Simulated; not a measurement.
# O2Na5SNi, PBE +U: a self-consistent calculation at fixed positions

Program: an electronic-structure code (development build), plane waves with its own PAW datasets. The cell matches entry 1534550 of the Crystallography Open Database, at 0.980 times its volume per atom.

## Input

Lengths are in Å, energies in eV and positions fractional. Keys for the starting density, mixing and convergence are left out.

```yaml
crystal:
  lattice:
    - [4.55113041, 0.0, 0.0]
    - [0.0, 4.55113041, 0.0]
    - [0.0, 0.0, 8.08673739]
  symmetry: { detect: false, time_reversal: true }
  atoms:
    - { symbol: O, position: [0.0, 0.0, 0.2191] }
    - { symbol: O, position: [0.0, 0.0, 0.7809] }
    - { symbol: Na, position: [0.0, 0.5, 0.2575] }
    - { symbol: Na, position: [0.5, 0.0, 0.2575] }
    - { symbol: Na, position: [0.0, 0.5, 0.7425] }
    - { symbol: Na, position: [0.5, 0.0, 0.7425] }
    - { symbol: S, position: [0.5, 0.5, 0.5] }
    - { symbol: Na, position: [0.0, 0.0, 0.5] }
    - { symbol: Ni, position: [0.0, 0.0, 0.0], spin: 2.0 }
kpoints:
  mp_grid: { grid: [4, 4, 3], shift: [0.0, 0.0, 0.0] }
magnetization:
  spin_polarized: true
scf:
  occupations: { method: gaussian, width: 0.0315 }
  lower_state_search: standard
hamiltonian:
  pseudopotentials: { kind: paw }
  xc: pbe
  hubbard:
    projectors: all-electron-ortho-atomic
    sites: [{ species: Ni, l: d, u_eff: 3.15 }]
basis:
  ecutwfc: 420
```

## Result

- Free energy: -15312.4642 eV per cell, -1701.3849 eV per atom (its zero depends on the PAW datasets)
- Energy extrapolated to zero smearing: -15312.4642 eV per cell
- Valence electrons: 81
- k-points at the start of the run: 26
- Spin: collinear
- Total spin moment of the cell: about 1.0 μB

Electrons near each atom are the smooth valence density's integral over a sphere (radii in Å: O 0.95, Na 1.40, S 1.32, Ni 1.38). The spheres may overlap, only waves up to 11 Å⁻¹ are summed, and the values aren't ionic charges. The spin moments are the program's own, from other spheres that don't overlap.

| Atom | Electrons | Spin moment, μB |
|---|---|---|
| O 1 | 5.69 | 0.06 |
| O 2 | 5.69 | 0.06 |
| Na 3 | 8.39 | 0.00 |
| Na 4 | 8.39 | 0.00 |
| Na 5 | 8.39 | 0.00 |
| Na 6 | 8.39 | 0.00 |
| S 7 | 5.27 | 0.00 |
| Na 8 | 8.39 | 0.00 |
| Ni 9 | 18.24 | 0.85 |

Eigenvalues of the Hubbard occupation matrices (spin up; spin down):

- Ni 9 3d: 0.80 0.99 0.99 1.00 1.00; 0.16 0.73 0.98 0.98 0.99

Long-wave Fourier components of the smooth valence density, as its integral over the cell times exp(-iG·r), in electrons:

| h k l | d, Å | Re | Im |
|---|---|---|---|
| 0 0 1 | 8.087 | 3.87 | 0.00 |
| 0 1 0 | 4.551 | 30.0 | 0.00 |
| 1 0 0 | 4.551 | 29.9 | 0.00 |
| 0 0 2 | 4.043 | -12.6 | 0.00 |
| 0 1 1 | 3.966 | 13.8 | 0.00 |
| 0 1 -1 | 3.966 | 13.8 | 0.00 |
| 1 0 1 | 3.966 | 13.8 | 0.00 |
| 1 0 -1 | 3.966 | 13.8 | 0.00 |
| 1 1 0 | 3.218 | 5.82 | 0.00 |
| 1 -1 0 | 3.218 | 6.02 | 0.00 |
| 0 1 2 | 3.023 | 9.01 | 0.00 |
| 0 1 -2 | 3.023 | 9.01 | 0.00 |
| 1 0 2 | 3.023 | 9.01 | 0.00 |
| 1 0 -2 | 3.023 | 9.01 | 0.00 |

This state isn't known to be the ground state.
